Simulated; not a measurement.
# Se4Cu2Al2, LDA with spin-orbit coupling: a self-consistent calculation at fixed positions

Program: an electronic-structure code (development build), plane waves with its own PAW datasets. The cell matches entry 1542202 of the Crystallography Open Database, at 1.028 times its volume per atom.

## Input

Lengths are in Å, energies in eV and positions fractional. Keys for the starting density, mixing and convergence are left out.

```yaml
crystal:
  lattice:
    - [0.0, 5.66895, 0.0]
    - [5.66895, 0.0, 0.0]
    - [2.834475, 2.834475, -5.511507]
  atoms:
    - { symbol: Se, position: [0.375, 0.385, 0.75] }
    - { symbol: Se, position: [0.615, 0.125, 0.25] }
    - { symbol: Se, position: [0.875, 0.865, 0.75] }
    - { symbol: Se, position: [0.135, 0.625, 0.25] }
    - { symbol: Cu, position: [0.0, 0.0, 0.0], spin: 1, spin_axis: [0.41591, 0.41591, -0.80872] }
    - { symbol: Cu, position: [0.75, 0.25, 0.5], spin: 1, spin_axis: [0.41591, 0.41591, -0.80872] }
    - { symbol: Al, position: [0.5, 0.5, 0.0] }
    - { symbol: Al, position: [0.25, 0.75, 0.5] }
kpoints:
  mp_grid: { grid: [4, 4, 3], shift: [0.0, 0.0, 0.0] }
magnetization:
  noncollinear: true
  spin_orbit: true
scf:
  occupations: { method: gaussian, width: 0.0308 }
hamiltonian:
  pseudopotentials: { kind: paw_fr }
  xc: lda
basis:
  ecutwfc: 420
```

## Result

- Free energy: -35676.2043 eV per cell, -4459.5255 eV per atom (its zero depends on the PAW datasets)
- Energy extrapolated to zero smearing: -35676.2043 eV per cell
- Valence electrons: 108
- k-points at the start of the run: 26
- Spin: spinor wavefunctions, with every site's spin moment under 0.01 μB

Electrons near each atom are the smooth valence density's integral over a sphere (radii in Å: Se 1.40, Cu 1.40, Al 1.40). The spheres may overlap, only waves up to 11 Å⁻¹ are summed, and the values aren't ionic charges.

| Atom | Electrons |
|---|---|
| Se 1 | 15.17 |
| Se 2 | 15.17 |
| Se 3 | 15.17 |
| Se 4 | 15.17 |
| Cu 5 | 18.51 |
| Cu 6 | 18.51 |
| Al 7 | 2.22 |
| Al 8 | 2.22 |

Long-wave Fourier components of the smooth valence density, as its integral over the cell times exp(-iG·r), in electrons:

| h k l | d, Å | Re | Im |
|---|---|---|---|
| 0 1 0 | 5.041 | 14.3 | -14.3 |
| 0 1 1 | 5.041 | 14.3 | 14.3 |
| 1 0 0 | 5.041 | 14.3 | 14.3 |
| 1 0 1 | 5.041 | 14.3 | -14.3 |
| 1 1 0 | 3.242 | 31.4 | 45.7 |
| 1 1 2 | 3.242 | 31.4 | -45.7 |
| 1 -1 1 | 3.242 | 31.4 | 45.7 |
| 1 -1 -1 | 3.242 | 31.4 | -45.7 |
| 0 1 2 | 3.083 | 15.3 | -15.3 |
| 0 1 -1 | 3.083 | 15.3 | 15.3 |
| 1 0 2 | 3.083 | 15.3 | 15.3 |
| 1 0 -1 | 3.083 | 15.3 | -15.3 |
| 0 2 1 | 2.834 | -12.7 | 0.00 |
| 2 0 1 | 2.834 | -12.7 | 0.00 |

This state isn't known to be the ground state.
